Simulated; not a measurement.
# InAg2Tb, PBE: a self-consistent calculation at fixed positions

Program: an electronic-structure code (development build), plane waves with its own PAW datasets. The cell is strained, with displaced atoms. It was generated, and needn't be a real material.

## Input

Lengths are in Å, energies in eV and positions fractional. Keys for the starting density, mixing and convergence are left out.

```yaml
crystal:
  lattice:
    - [0.003337, 3.533884, 3.530102]
    - [3.539856, -0.001403, 3.534842]
    - [3.533497, 3.532265, 0.004956]
  atoms:
    - { symbol: In, position: [0.997666, 0.008638, 0.994701] }
    - { symbol: Ag, position: [0.249908, 0.241609, 0.266563] }
    - { symbol: Ag, position: [0.742701, 0.746191, 0.764804] }
    - { symbol: Tb, position: [0.493851, 0.502708, 0.500976] }
kpoints:
  mp_grid: { grid: [5, 5, 5], shift: [0.0, 0.0, 0.5] }
magnetization:
  spin_polarized: false
scf:
  occupations: { method: fermi_dirac }
  lower_state_search: "off"
hamiltonian:
  pseudopotentials: { kind: paw }
  xc: pbe
basis:
  ecutwfc: 420
```

## Result

- Free energy: -30719.0091 eV per cell, -7679.7523 eV per atom (its zero depends on the PAW datasets)
- Energy extrapolated to zero smearing: -30718.5642 eV per cell
- Valence electrons: 70
- k-points at the start of the run: 63
- Spin: not polarised

Electrons near each atom are the smooth valence density's integral over a sphere (radii in Å: In 1.40, Ag 1.40, Tb 1.40). The spheres may overlap, only waves up to 11 Å⁻¹ are summed, and the values aren't ionic charges.

| Atom | Electrons |
|---|---|
| In 1 | 11.45 |
| Ag 2 | 18.09 |
| Ag 3 | 18.09 |
| Tb 4 | 16.87 |

Long-wave Fourier components of the smooth valence density, as its integral over the cell times exp(-iG·r), in electrons:

| h k l | d, Å | Re | Im |
|---|---|---|---|
| 0 1 0 | 4.084 | -4.24 | -0.25 |
| 1 1 1 | 4.082 | -4.24 | -0.30 |
| 1 0 0 | 4.077 | -5.33 | -0.42 |
| 0 0 1 | 4.074 | -4.83 | 0.41 |
| 0 1 1 | 3.535 | -6.40 | 1.21 |
| 1 0 1 | 3.534 | -6.37 | 2.96 |
| 1 1 0 | 3.530 | -6.40 | -1.79 |
| 1 2 1 | 2.501 | 37.8 | -0.36 |
| 1 -1 0 | 2.500 | 37.8 | 0.66 |
| 1 1 2 | 2.498 | 37.6 | -2.66 |
| 2 1 1 | 2.498 | 37.8 | 0.29 |
| 0 1 -1 | 2.497 | 37.6 | 2.30 |
| 1 0 -1 | 2.494 | 37.6 | 2.95 |
| 0 2 1 | 2.133 | -3.69 | -0.04 |

This state isn't known to be the ground state.
